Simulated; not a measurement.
# H4Li4N4, PBE: a self-consistent calculation at fixed positions

Program: an electronic-structure code (development build), plane waves with its own PAW datasets. The cell is a known structure type with other elements put in, at an estimated volume. It was generated, and needn't be a real material.

## Input

Lengths are in Å, energies in eV and positions fractional. Keys for the starting density, mixing and convergence are left out.

```yaml
crystal:
  lattice:
    - [4.419654, 0.0, 0.0]
    - [0.0, 4.633822, 0.0]
    - [1.185275, 0.0, 4.636373]
  atoms:
    - { symbol: H, position: [0.68802, 0.39152, 0.392] }
    - { symbol: H, position: [0.81198, 0.89152, 0.108] }
    - { symbol: H, position: [0.31198, 0.60848, 0.608] }
    - { symbol: H, position: [0.18802, 0.10848, 0.892] }
    - { symbol: Li, position: [0.23485, 0.54156, 0.08928] }
    - { symbol: Li, position: [0.26515, 0.04156, 0.41072] }
    - { symbol: Li, position: [0.76515, 0.45844, 0.91072] }
    - { symbol: Li, position: [0.73485, 0.95844, 0.58928] }
    - { symbol: "N", position: [0.95138, 0.19521, 0.1993] }
    - { symbol: "N", position: [0.54862, 0.69521, 0.3007] }
    - { symbol: "N", position: [0.04862, 0.80479, 0.8007] }
    - { symbol: "N", position: [0.45138, 0.30479, 0.6993] }
kpoints:
  mp_grid: { grid: [4, 4, 4], shift: [0.0, 0.5, 0.0] }
magnetization:
  spin_polarized: false
scf:
  occupations: { method: cold, width: 0.0113 }
  lower_state_search: "off"
hamiltonian:
  pseudopotentials: { kind: paw }
  xc: pbe
basis:
  ecutwfc: 420
```

## Result

- Free energy: -2411.5617 eV per cell, -200.9635 eV per atom (its zero depends on the PAW datasets)
- Energy extrapolated to zero smearing: -2411.5615 eV per cell
- Valence electrons: 36
- k-points at the start of the run: 20
- Spin: not polarised

Electrons near each atom are the smooth valence density's integral over a sphere (radii in Å: H 0.66, Li 1.40, N 1.02). The spheres may overlap, only waves up to 11 Å⁻¹ are summed, and the values aren't ionic charges.

| Atom | Electrons |
|---|---|
| H 1 | 0.52 |
| H 2 | 0.52 |
| H 3 | 0.52 |
| H 4 | 0.52 |
| Li 5 | 3.35 |
| Li 6 | 3.35 |
| Li 7 | 3.35 |
| Li 8 | 3.35 |
| N 9 | 4.58 |
| N 10 | 4.58 |
| N 11 | 4.58 |
| N 12 | 4.58 |

Long-wave Fourier components of the smooth valence density, as its integral over the cell times exp(-iG·r), in electrons:

| h k l | d, Å | Re | Im |
|---|---|---|---|
| 1 0 1 | 3.625 | 7.56 | 0.00 |
| 0 1 1 | 3.277 | -3.70 | 0.00 |
| 0 1 -1 | 3.277 | -3.70 | 0.00 |
| 1 1 0 | 3.145 | 4.55 | 0.00 |
| 1 -1 0 | 3.145 | 4.55 | 0.00 |
| 1 1 1 | 2.855 | -8.81 | 0.00 |
| 1 -1 1 | 2.855 | 8.81 | 0.00 |
| 1 0 -1 | 2.817 | 4.01 | 0.00 |
| 1 1 -1 | 2.407 | 10.6 | 0.00 |
| 1 -1 -1 | 2.407 | -10.6 | 0.00 |
| 0 0 2 | 2.318 | -4.92 | 0.00 |
| 0 2 0 | 2.317 | -1.94 | 0.00 |
| 2 0 0 | 2.141 | 0.07 | 0.00 |
| 0 1 2 | 2.073 | -2.59 | 0.00 |

This state isn't known to be the ground state.
